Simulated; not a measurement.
# P6Sr2, r2SCAN: a self-consistent calculation at fixed positions

Program: an electronic-structure code (development build), plane waves with its own PAW datasets. The cell matches entry 1531295 of the Crystallography Open Database, at 1.034 times its volume per atom.

## Input

Lengths are in Å, energies in eV and positions fractional. Keys for the starting density, mixing and convergence are left out.

```yaml
crystal:
  lattice:
    - [4.651481, 3.685183, 0.0]
    - [4.651481, -3.685183, 0.0]
    - [2.28992, 0.0, -5.279044]
  atoms:
    - { symbol: P, position: [0.0105, 0.0105, 0.6906] }
    - { symbol: P, position: [0.9895, 0.9895, 0.3094] }
    - { symbol: Sr, position: [0.3382, 0.3382, 0.8523] }
    - { symbol: Sr, position: [0.6618, 0.6618, 0.1477] }
    - { symbol: P, position: [0.3964, 0.8844, 0.6795] }
    - { symbol: P, position: [0.1156, 0.6036, 0.3205] }
    - { symbol: P, position: [0.6036, 0.1156, 0.3205] }
    - { symbol: P, position: [0.8844, 0.3964, 0.6795] }
kpoints:
  mp_grid: { grid: [3, 3, 4], shift: [0.5, 0.5, 0.0] }
magnetization:
  spin_polarized: false
scf:
  occupations: { method: fermi_dirac }
  lower_state_search: "off"
hamiltonian:
  pseudopotentials: { kind: paw }
  xc: r2scan
basis:
  ecutwfc: 500
```

## Result

- Free energy: -11671.4450 eV per cell, -1458.9306 eV per atom (its zero depends on the PAW datasets)
- Energy extrapolated to zero smearing: -11671.4417 eV per cell
- Valence electrons: 50
- k-points at the start of the run: 14
- Spin: not polarised

Electrons near each atom are the smooth valence density's integral over a sphere (radii in Å: P 1.39, Sr 1.40). The spheres may overlap, only waves up to 11 Å⁻¹ are summed, and the values aren't ionic charges.

| Atom | Electrons |
|---|---|
| P 1 | 4.73 |
| P 2 | 4.73 |
| Sr 3 | 8.03 |
| Sr 4 | 8.03 |
| P 5 | 4.66 |
| P 6 | 4.66 |
| P 7 | 4.66 |
| P 8 | 4.66 |

Long-wave Fourier components of the smooth valence density, as its integral over the cell times exp(-iG·r), in electrons:

| h k l | d, Å | Re | Im |
|---|---|---|---|
| 0 1 0 | 5.578 | -0.97 | 0.00 |
| 1 0 0 | 5.578 | -0.97 | 0.00 |
| 0 0 1 | 5.279 | 0.08 | 0.00 |
| 0 1 1 | 4.456 | 2.87 | 0.00 |
| 1 0 1 | 4.456 | 2.87 | 0.00 |
| 1 1 0 | 4.267 | -2.09 | 0.00 |
| 1 1 1 | 4.246 | -2.33 | 0.00 |
| 1 -1 0 | 3.685 | 6.12 | 0.00 |
| 0 1 -1 | 3.416 | -12.0 | 0.00 |
| 1 0 -1 | 3.416 | -12.0 | 0.00 |
| 1 -1 1 | 3.022 | 7.42 | 0.00 |
| 1 -1 -1 | 3.022 | 7.42 | 0.00 |
| 1 2 1 | 2.830 | 4.73 | 0.00 |
| 2 1 1 | 2.830 | 4.73 | 0.00 |

This state isn't known to be the ground state.
